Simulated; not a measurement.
# Y4P4Mg2, PBE: a self-consistent calculation at fixed positions

Program: an electronic-structure code (development build), plane waves with its own PAW datasets. The cell is a known structure type with other elements put in, then strained and with its atoms displaced. It was generated, and needn't be a real material.

## Input

Lengths are in Å, energies in eV and positions fractional. Keys for the starting density, mixing and convergence are left out.

```yaml
crystal:
  lattice:
    - [7.728534, 0.099056, 0.052459]
    - [0.099056, 7.861805, -0.018561]
    - [0.025732, -0.009104, 3.851005]
  atoms:
    - { symbol: "Y", position: [0.231542, 0.706693, 0.460338] }
    - { symbol: "Y", position: [0.318977, 0.165516, 0.40918] }
    - { symbol: "Y", position: [0.816449, 0.364763, 0.493214] }
    - { symbol: "Y", position: [0.687928, 0.858146, 0.54407] }
    - { symbol: P, position: [0.357211, 0.855972, 0.981215] }
    - { symbol: P, position: [0.121702, 0.385281, 0.045368] }
    - { symbol: P, position: [0.585691, 0.124075, 0.99224] }
    - { symbol: P, position: [0.879788, 0.629233, 0.98181] }
    - { symbol: Mg, position: [0.978262, 0.974196, 0.03293] }
    - { symbol: Mg, position: [0.504035, 0.497667, 0.041735] }
kpoints:
  mp_grid: { grid: [3, 3, 5], shift: [0.5, 0.0, 0.0] }
magnetization:
  spin_polarized: false
scf:
  occupations: { method: fermi_dirac }
  lower_state_search: "off"
hamiltonian:
  pseudopotentials: { kind: paw }
  xc: pbe
basis:
  ecutwfc: 420
```

## Result

- Free energy: -22272.6712 eV per cell, -2227.2671 eV per atom (its zero depends on the PAW datasets)
- Energy extrapolated to zero smearing: -22272.6215 eV per cell
- Valence electrons: 84
- k-points at the start of the run: 23
- Spin: not polarised

Electrons near each atom are the smooth valence density's integral over a sphere (radii in Å: Y 1.40, P 1.39, Mg 1.40). The spheres may overlap, only waves up to 11 Å⁻¹ are summed, and the values aren't ionic charges.

| Atom | Electrons |
|---|---|
| Y 1 | 9.07 |
| Y 2 | 8.92 |
| Y 3 | 8.80 |
| Y 4 | 8.86 |
| P 5 | 4.76 |
| P 6 | 4.42 |
| P 7 | 4.52 |
| P 8 | 4.44 |
| Mg 9 | 8.85 |
| Mg 10 | 8.85 |

Long-wave Fourier components of the smooth valence density, as its integral over the cell times exp(-iG·r), in electrons:

| h k l | d, Å | Re | Im |
|---|---|---|---|
| 0 1 0 | 7.860 | 1.36 | 3.27 |
| 1 0 0 | 7.726 | -2.91 | -0.32 |
| 1 1 0 | 5.581 | 4.26 | -0.05 |
| 1 -1 0 | 5.441 | 2.21 | -2.19 |
| 0 2 0 | 3.930 | 3.37 | 6.59 |
| 2 0 0 | 3.863 | -3.88 | 5.80 |
| 0 0 1 | 3.851 | 0.91 | -7.44 |
| 1 2 0 | 3.539 | -12.3 | 12.6 |
| 2 1 0 | 3.502 | 4.53 | -3.39 |
| 1 -2 0 | 3.467 | 13.8 | 2.60 |
| 1 0 1 | 3.465 | -4.98 | 0.50 |
| 0 1 -1 | 3.465 | 2.65 | -0.76 |
| 0 1 1 | 3.451 | -4.28 | 1.15 |
| 2 -1 0 | 3.433 | -5.44 | 2.44 |

This state isn't known to be the ground state.
